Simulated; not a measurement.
# Sc3SnSi, r2SCAN: a self-consistent calculation at fixed positions

Program: an electronic-structure code (development build), plane waves with its own PAW datasets. The cell is a known structure type with other elements put in, at an estimated volume. It was generated, and needn't be a real material.

## Input

Lengths are in Å, energies in eV and positions fractional. Keys for the starting density, mixing and convergence are left out.

```yaml
crystal:
  lattice:
    - [4.698187, 0.0, 0.0]
    - [0.0, 4.698187, 0.0]
    - [0.0, 0.0, 4.698187]
  atoms:
    - { symbol: Sc, position: [0.0, 0.5, 0.5] }
    - { symbol: Sc, position: [0.5, 0.0, 0.5] }
    - { symbol: Sc, position: [0.5, 0.5, 0.0] }
    - { symbol: Sn, position: [0.0, 0.0, 0.0] }
    - { symbol: Si, position: [0.5, 0.5, 0.5] }
kpoints:
  mp_grid: { grid: [4, 4, 4], shift: [0.5, 0.5, 0.5] }
magnetization:
  spin_polarized: false
scf:
  occupations: { method: fermi_dirac }
  lower_state_search: "off"
hamiltonian:
  pseudopotentials: { kind: paw }
  xc: r2scan
basis:
  ecutwfc: 500
```

## Result

- Free energy: -13101.1075 eV per cell, -2620.2215 eV per atom (its zero depends on the PAW datasets)
- Energy extrapolated to zero smearing: -13101.0726 eV per cell
- Valence electrons: 51
- k-points at the start of the run: 4
- Spin: not polarised

Electrons near each atom are the smooth valence density's integral over a sphere (radii in Å: Sc 1.40, Sn 1.40, Si 1.40). The spheres may overlap, only waves up to 11 Å⁻¹ are summed, and the values aren't ionic charges.

| Atom | Electrons |
|---|---|
| Sc 1 | 9.78 |
| Sc 2 | 9.78 |
| Sc 3 | 9.78 |
| Sn 4 | 12.27 |
| Si 5 | 4.36 |

Long-wave Fourier components of the smooth valence density, as its integral over the cell times exp(-iG·r), in electrons:

| h k l | d, Å | Re | Im |
|---|---|---|---|
| 0 0 1 | 4.698 | -0.13 | 0.00 |
| 0 1 0 | 4.698 | -0.13 | 0.00 |
| 1 0 0 | 4.698 | -0.13 | 0.00 |
| 0 1 1 | 3.322 | 3.70 | 0.00 |
| 0 1 -1 | 3.322 | 3.70 | 0.00 |
| 1 0 1 | 3.322 | 3.70 | 0.00 |
| 1 0 -1 | 3.322 | 3.70 | 0.00 |
| 1 1 0 | 3.322 | 3.70 | 0.00 |
| 1 -1 0 | 3.322 | 3.70 | 0.00 |
| 1 1 1 | 2.712 | 23.9 | 0.00 |
| 1 1 -1 | 2.712 | 23.9 | 0.00 |
| 1 -1 1 | 2.712 | 23.9 | 0.00 |
| 1 -1 -1 | 2.712 | 23.9 | 0.00 |
| 0 0 2 | 2.349 | 21.6 | 0.00 |

This state isn't known to be the ground state.
